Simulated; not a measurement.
# Cs2F2, r2SCAN: a self-consistent calculation at fixed positions

Program: an electronic-structure code (development build), plane waves with its own PAW datasets. The cell is a slab in vacuum. It was generated, and needn't be a real material.

## Input

Lengths are in Å, energies in eV and positions fractional. Keys for the starting density, mixing and convergence are left out.

```yaml
crystal:
  lattice:
    - [3.971998, 0.0, 0.0]
    - [1.948787, 3.750597, 0.0]
    - [0.0, 0.0, 22.49162791]
  atoms:
    - { symbol: Cs, position: [0.183061, 0.33494, 0.46425643] }
    - { symbol: Cs, position: [0.590165, 0.647815, 0.6220816] }
    - { symbol: F, position: [0.625252, 0.595926, 0.3779184] }
    - { symbol: F, position: [0.898096, 0.962587, 0.54166534] }
kpoints:
  mp_grid: { grid: [5, 5, 1], shift: [0.0, 0.0, 0.0] }
magnetization:
  spin_polarized: false
scf:
  occupations: { method: fermi_dirac, width: 0.0387 }
  lower_state_search: "off"
hamiltonian:
  pseudopotentials: { kind: paw }
  xc: r2scan
efield:
  axis: 3
  dipole_correction: true
basis:
  ecutwfc: 500
```

## Result

- Free energy: -12993.4757 eV per cell, -3248.3689 eV per atom (its zero depends on the PAW datasets)
- Energy extrapolated to zero smearing: -12993.4506 eV per cell
- Valence electrons: 32
- k-points at the start of the run: 13
- Spin: not polarised

Electrons near each atom are the smooth valence density's integral over a sphere (radii in Å: Cs 1.40, F 0.96). The spheres may overlap, only waves up to 11 Å⁻¹ are summed, and the values aren't ionic charges.

| Atom | Electrons |
|---|---|
| Cs 1 | 6.69 |
| Cs 2 | 6.67 |
| F 3 | 6.56 |
| F 4 | 6.69 |

Long-wave Fourier components of the smooth valence density, as its integral over the cell times exp(-iG·r), in electrons:

| h k l | d, Å | Re | Im |
|---|---|---|---|
| 0 0 1 | 22.492 | -26.6 | 0.94 |
| 0 0 2 | 11.246 | 13.8 | -0.97 |
| 0 0 3 | 7.497 | -1.16 | 0.64 |
| 0 0 4 | 5.623 | -5.52 | -1.04 |
| 0 0 5 | 4.498 | 4.91 | 2.37 |
| 0 1 0 | 3.751 | -3.79 | 4.62 |
| 0 0 6 | 3.749 | -0.08 | -3.78 |
| 0 1 1 | 3.700 | 0.62 | 1.02 |
| 0 1 -1 | 3.700 | 2.88 | -6.47 |
| 0 1 2 | 3.558 | 4.98 | -8.07 |
| 0 1 -2 | 3.558 | 0.99 | 4.68 |
| 1 0 0 | 3.525 | -1.08 | 6.34 |
| 1 1 0 | 3.496 | 1.35 | -4.66 |
| 1 0 1 | 3.482 | -1.08 | -2.98 |

This state isn't known to be the ground state.
